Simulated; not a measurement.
# Ge2Pt6C2, r2SCAN: a self-consistent calculation at fixed positions

Program: an electronic-structure code (development build), plane waves with its own PAW datasets. The cell is a known structure type with other elements put in, then strained and with its atoms displaced. It was generated, and needn't be a real material.

## Input

Lengths are in Å, energies in eV and positions fractional. Keys for the starting density, mixing and convergence are left out.

```yaml
crystal:
  lattice:
    - [-0.056503, 5.550337, 0.010544]
    - [5.573375, -0.056503, -0.01527]
    - [2.769886, 2.739011, -4.141913]
  atoms:
    - { symbol: Ge, position: [0.697707, 0.230121, 0.539208] }
    - { symbol: Ge, position: [0.309718, 0.756956, 0.522063] }
    - { symbol: Pt, position: [0.677451, 0.212675, 0.982821] }
    - { symbol: Pt, position: [0.199886, 0.268943, 0.01473] }
    - { symbol: Pt, position: [0.286686, 0.769823, 0.015866] }
    - { symbol: Pt, position: [0.771906, 0.701154, 0.955455] }
    - { symbol: C, position: [0.064986, 0.081865, 0.91105] }
    - { symbol: C, position: [0.526466, 0.49679, 0.968094] }
    - { symbol: Pt, position: [0.294837, 0.256167, 0.481318] }
    - { symbol: Pt, position: [0.76281, 0.693745, 0.498793] }
kpoints:
  mp_grid: { grid: [4, 4, 4], shift: [0.5, 0.0, 0.5] }
magnetization:
  spin_polarized: false
scf:
  occupations: { method: fermi_dirac }
  lower_state_search: "off"
hamiltonian:
  pseudopotentials: { kind: paw }
  xc: r2scan
basis:
  ecutwfc: 500
```

## Result

- Free energy: -84319.4261 eV per cell, -8431.9426 eV per atom (its zero depends on the PAW datasets)
- Energy extrapolated to zero smearing: -84319.3439 eV per cell
- Valence electrons: 144
- k-points at the start of the run: 32
- Spin: not polarised

Electrons near each atom are the smooth valence density's integral over a sphere (radii in Å: Ge 1.40, Pt 1.40, C 1.06). The spheres may overlap, only waves up to 11 Å⁻¹ are summed, and the values aren't ionic charges.

| Atom | Electrons |
|---|---|
| Ge 1 | 13.36 |
| Ge 2 | 13.18 |
| Pt 3 | 17.86 |
| Pt 4 | 17.91 |
| Pt 5 | 17.44 |
| Pt 6 | 17.75 |
| C 7 | 4.66 |
| C 8 | 5.18 |
| Pt 9 | 17.79 |
| Pt 10 | 17.53 |

Long-wave Fourier components of the smooth valence density, as its integral over the cell times exp(-iG·r), in electrons:

| h k l | d, Å | Re | Im |
|---|---|---|---|
| 0 1 1 | 4.635 | 0.38 | -1.17 |
| 1 0 0 | 4.618 | -14.3 | -0.53 |
| 0 1 0 | 4.611 | -4.89 | -2.65 |
| 1 0 1 | 4.602 | -3.23 | -2.52 |
| 0 0 1 | 4.139 | 9.90 | 7.38 |
| 1 -1 0 | 3.973 | 7.26 | -9.33 |
| 1 1 1 | 3.893 | 7.06 | 0.16 |
| 1 -1 -1 | 2.876 | -1.56 | 5.83 |
| 1 -1 1 | 2.857 | 1.81 | 3.00 |
| 1 1 2 | 2.837 | -2.32 | -11.7 |
| 1 1 0 | 2.834 | -2.08 | -2.24 |
| 0 2 1 | 2.786 | 5.98 | -2.17 |
| 2 0 1 | 2.775 | 4.88 | -18.7 |
| 0 1 2 | 2.478 | -4.78 | -2.36 |

This state isn't known to be the ground state.
